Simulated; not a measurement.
# SrAs2O8Zr, r2SCAN: a self-consistent calculation at fixed positions

Program: an electronic-structure code (development build), plane waves with its own PAW datasets. The cell is a known structure type with other elements put in, then strained and with its atoms displaced. It was generated, and needn't be a real material.

## Input

Lengths are in Å, energies in eV and positions fractional. Keys for the starting density, mixing and convergence are left out.

```yaml
crystal:
  lattice:
    - [5.10571, 0.040084, -0.11834]
    - [-2.518141, 4.444333, 0.095046]
    - [-0.177392, 0.062097, 7.81936]
  atoms:
    - { symbol: Sr, position: [0.999762, 0.003052, 0.011617] }
    - { symbol: As, position: [0.338236, 0.670147, 0.729094] }
    - { symbol: As, position: [0.647437, 0.346279, 0.25325] }
    - { symbol: O, position: [0.34398, 0.699764, 0.922703] }
    - { symbol: O, position: [0.681384, 0.338858, 0.078798] }
    - { symbol: Zr, position: [0.030334, 0.033716, 0.488455] }
    - { symbol: O, position: [0.146731, 0.342264, 0.667834] }
    - { symbol: O, position: [0.627587, 0.793215, 0.659886] }
    - { symbol: O, position: [0.172177, 0.833344, 0.671249] }
    - { symbol: O, position: [0.366704, 0.189778, 0.344318] }
    - { symbol: O, position: [0.853851, 0.661772, 0.340729] }
    - { symbol: O, position: [0.843609, 0.18626, 0.323002] }
kpoints:
  mp_grid: { grid: [4, 4, 3], shift: [0.0, 0.5, 0.0] }
magnetization:
  spin_polarized: false
scf:
  occupations: { method: fermi_dirac }
  lower_state_search: "off"
hamiltonian:
  pseudopotentials: { kind: paw }
  xc: r2scan
basis:
  ecutwfc: 500
```

## Result

- Free energy: -22024.8878 eV per cell, -1835.4073 eV per atom (its zero depends on the PAW datasets)
- Energy extrapolated to zero smearing: -22024.8878 eV per cell
- Valence electrons: 100
- k-points at the start of the run: 24
- Spin: not polarised

Electrons near each atom are the smooth valence density's integral over a sphere (radii in Å: Sr 1.40, As 1.40, O 0.95, Zr 1.40). The spheres may overlap, only waves up to 11 Å⁻¹ are summed, and the values aren't ionic charges.

| Atom | Electrons |
|---|---|
| Sr 1 | 7.84 |
| As 2 | 20.49 |
| As 3 | 20.13 |
| O 4 | 6.03 |
| O 5 | 6.37 |
| Zr 6 | 10.73 |
| O 7 | 6.10 |
| O 8 | 6.32 |
| O 9 | 6.20 |
| O 10 | 6.31 |
| O 11 | 6.03 |
| O 12 | 6.04 |

Long-wave Fourier components of the smooth valence density, as its integral over the cell times exp(-iG·r), in electrons:

| h k l | d, Å | Re | Im |
|---|---|---|---|
| 0 0 1 | 7.812 | -11.5 | -1.24 |
| 0 1 0 | 4.463 | -0.09 | -0.52 |
| 1 0 0 | 4.460 | 0.61 | -2.06 |
| 1 -1 0 | 4.399 | 1.62 | -1.01 |
| 1 0 -1 | 3.928 | -38.2 | 4.03 |
| 1 -1 -1 | 3.914 | 24.4 | 1.90 |
| 0 0 2 | 3.906 | -18.0 | -2.18 |
| 0 1 1 | 3.903 | -38.0 | 1.09 |
| 0 1 -1 | 3.848 | 26.9 | 0.07 |
| 1 0 1 | 3.821 | 24.2 | 1.92 |
| 1 -1 1 | 3.757 | -39.9 | -3.28 |
| 1 -1 -2 | 2.993 | 9.59 | -0.59 |
| 1 0 -2 | 2.986 | 17.9 | -1.80 |
| 0 1 2 | 2.964 | 20.2 | 1.19 |

This state isn't known to be the ground state.
